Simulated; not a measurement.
# Ag2Br6, PBEsol: a self-consistent calculation at fixed positions

Program: an electronic-structure code (development build), plane waves with its own PAW datasets. The cell is a known structure type with other elements put in, at an estimated volume. It was generated, and needn't be a real material.

## Input

Lengths are in Å, energies in eV and positions fractional. Keys for the starting density, mixing and convergence are left out.

```yaml
crystal:
  lattice:
    - [3.480819, 6.008863, 0.0]
    - [3.480819, -6.008863, 0.0]
    - [2.301177, 0.0, -6.041687]
  atoms:
    - { symbol: Ag, position: [0.1662, 0.8338, 0.0] }
    - { symbol: Ag, position: [0.8338, 0.1662, 0.0] }
    - { symbol: Br, position: [0.2199, 0.2199, 0.7525] }
    - { symbol: Br, position: [0.7801, 0.7801, 0.2475] }
    - { symbol: Br, position: [0.4187, 0.0635, 0.2463] }
    - { symbol: Br, position: [0.9365, 0.5813, 0.7537] }
    - { symbol: Br, position: [0.5813, 0.9365, 0.7537] }
    - { symbol: Br, position: [0.0635, 0.4187, 0.2463] }
kpoints:
  mp_grid: { grid: [3, 3, 3], shift: [0.0, 0.0, 0.0] }
magnetization:
  spin_polarized: false
scf:
  occupations: { method: fermi_dirac, width: 0.0134 }
  lower_state_search: "off"
hamiltonian:
  pseudopotentials: { kind: paw }
  xc: pbesol
basis:
  ecutwfc: 420
```

## Result

- Free energy: -31463.3063 eV per cell, -3932.9133 eV per atom (its zero depends on the PAW datasets)
- Energy extrapolated to zero smearing: -31463.3001 eV per cell
- Valence electrons: 80
- k-points at the start of the run: 10
- Spin: not polarised

Electrons near each atom are the smooth valence density's integral over a sphere (radii in Å: Ag 1.40, Br 1.40). The spheres may overlap, only waves up to 11 Å⁻¹ are summed, and the values aren't ionic charges.

| Atom | Electrons |
|---|---|
| Ag 1 | 17.93 |
| Ag 2 | 17.93 |
| Br 3 | 5.92 |
| Br 4 | 5.92 |
| Br 5 | 5.91 |
| Br 6 | 5.91 |
| Br 7 | 5.91 |
| Br 8 | 5.91 |

Long-wave Fourier components of the smooth valence density, as its integral over the cell times exp(-iG·r), in electrons:

| h k l | d, Å | Re | Im |
|---|---|---|---|
| 0 0 1 | 6.042 | 34.4 | 0.00 |
| 1 -1 0 | 6.009 | -19.1 | 0.00 |
| 0 1 0 | 5.721 | 19.2 | 0.00 |
| 1 0 0 | 5.721 | 19.2 | 0.00 |
| 0 1 1 | 5.010 | 17.2 | 0.00 |
| 1 0 1 | 5.010 | 17.2 | 0.00 |
| 1 -1 1 | 4.261 | -15.0 | 0.00 |
| 1 -1 -1 | 4.261 | -15.0 | 0.00 |
| 0 1 -1 | 3.626 | 13.3 | 0.00 |
| 1 0 -1 | 3.626 | 13.3 | 0.00 |
| 1 1 1 | 3.416 | 27.8 | 0.00 |
| 1 -2 0 | 3.411 | -26.6 | 0.00 |
| 2 -1 0 | 3.411 | -26.6 | 0.00 |
| 1 1 0 | 3.253 | 7.78 | 0.00 |

This state isn't known to be the ground state.
